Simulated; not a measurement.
# Br4Se4, r2SCAN: a self-consistent calculation at fixed positions

Program: an electronic-structure code (development build), plane waves with its own PAW datasets. The cell is strained, with displaced atoms. It was generated, and needn't be a real material.

## Input

Lengths are in Å, energies in eV and positions fractional. Keys for the starting density, mixing and convergence are left out.

```yaml
crystal:
  lattice:
    - [-14.019151, 0.017489, 0.017208]
    - [0.000945, -3.348587, 2.651548]
    - [-0.007438, 3.348079, 2.650902]
  atoms:
    - { symbol: Br, position: [0.828229, 0.942782, 0.054696] }
    - { symbol: Br, position: [0.168451, 0.06183, 0.977518] }
    - { symbol: Br, position: [0.672262, 0.434583, 0.536786] }
    - { symbol: Br, position: [0.325416, 0.556801, 0.461808] }
    - { symbol: Se, position: [0.956801, 0.18029, 0.446006] }
    - { symbol: Se, position: [0.054989, 0.457965, 0.18999] }
    - { symbol: Se, position: [0.557313, 0.682356, 0.93975] }
    - { symbol: Se, position: [0.450746, 0.956101, 0.722217] }
kpoints:
  mp_grid: { grid: [2, 4, 4], shift: [0.5, 0.5, 0.5] }
magnetization:
  spin_polarized: false
scf:
  occupations: { method: fermi_dirac, width: 0.06 }
  lower_state_search: "off"
hamiltonian:
  pseudopotentials: { kind: paw }
  xc: r2scan
basis:
  ecutwfc: 500
```

## Result

- Free energy: -33084.5352 eV per cell, -4135.5669 eV per atom (its zero depends on the PAW datasets)
- Energy extrapolated to zero smearing: -33084.5352 eV per cell
- Valence electrons: 92
- k-points at the start of the run: 16
- Spin: not polarised

Electrons near each atom are the smooth valence density's integral over a sphere (radii in Å: Br 1.40, Se 1.40). The spheres may overlap, only waves up to 11 Å⁻¹ are summed, and the values aren't ionic charges.

| Atom | Electrons |
|---|---|
| Br 1 | 5.97 |
| Br 2 | 6.05 |
| Br 3 | 6.01 |
| Br 4 | 5.97 |
| Se 5 | 14.91 |
| Se 6 | 15.00 |
| Se 7 | 14.97 |
| Se 8 | 14.91 |

Long-wave Fourier components of the smooth valence density, as its integral over the cell times exp(-iG·r), in electrons:

| h k l | d, Å | Re | Im |
|---|---|---|---|
| 1 0 0 | 14.019 | 0.49 | -0.33 |
| 2 0 0 | 7.010 | 33.5 | -3.09 |
| 3 0 0 | 4.673 | 1.61 | -0.78 |
| 0 1 0 | 4.157 | 0.14 | -0.12 |
| 0 0 1 | 4.157 | 2.18 | 0.25 |
| 1 0 1 | 3.989 | -8.91 | -31.3 |
| 1 1 0 | 3.986 | -6.54 | -27.6 |
| 1 -1 0 | 3.986 | -4.67 | 28.0 |
| 1 0 -1 | 3.981 | -7.53 | 31.2 |
| 2 0 1 | 3.581 | -5.30 | -15.6 |
| 2 1 0 | 3.576 | 5.66 | 18.7 |
| 2 -1 0 | 3.575 | -2.97 | 20.2 |
| 2 0 -1 | 3.570 | 6.70 | -18.4 |
| 4 0 0 | 3.505 | 7.50 | -1.95 |

This state isn't known to be the ground state.
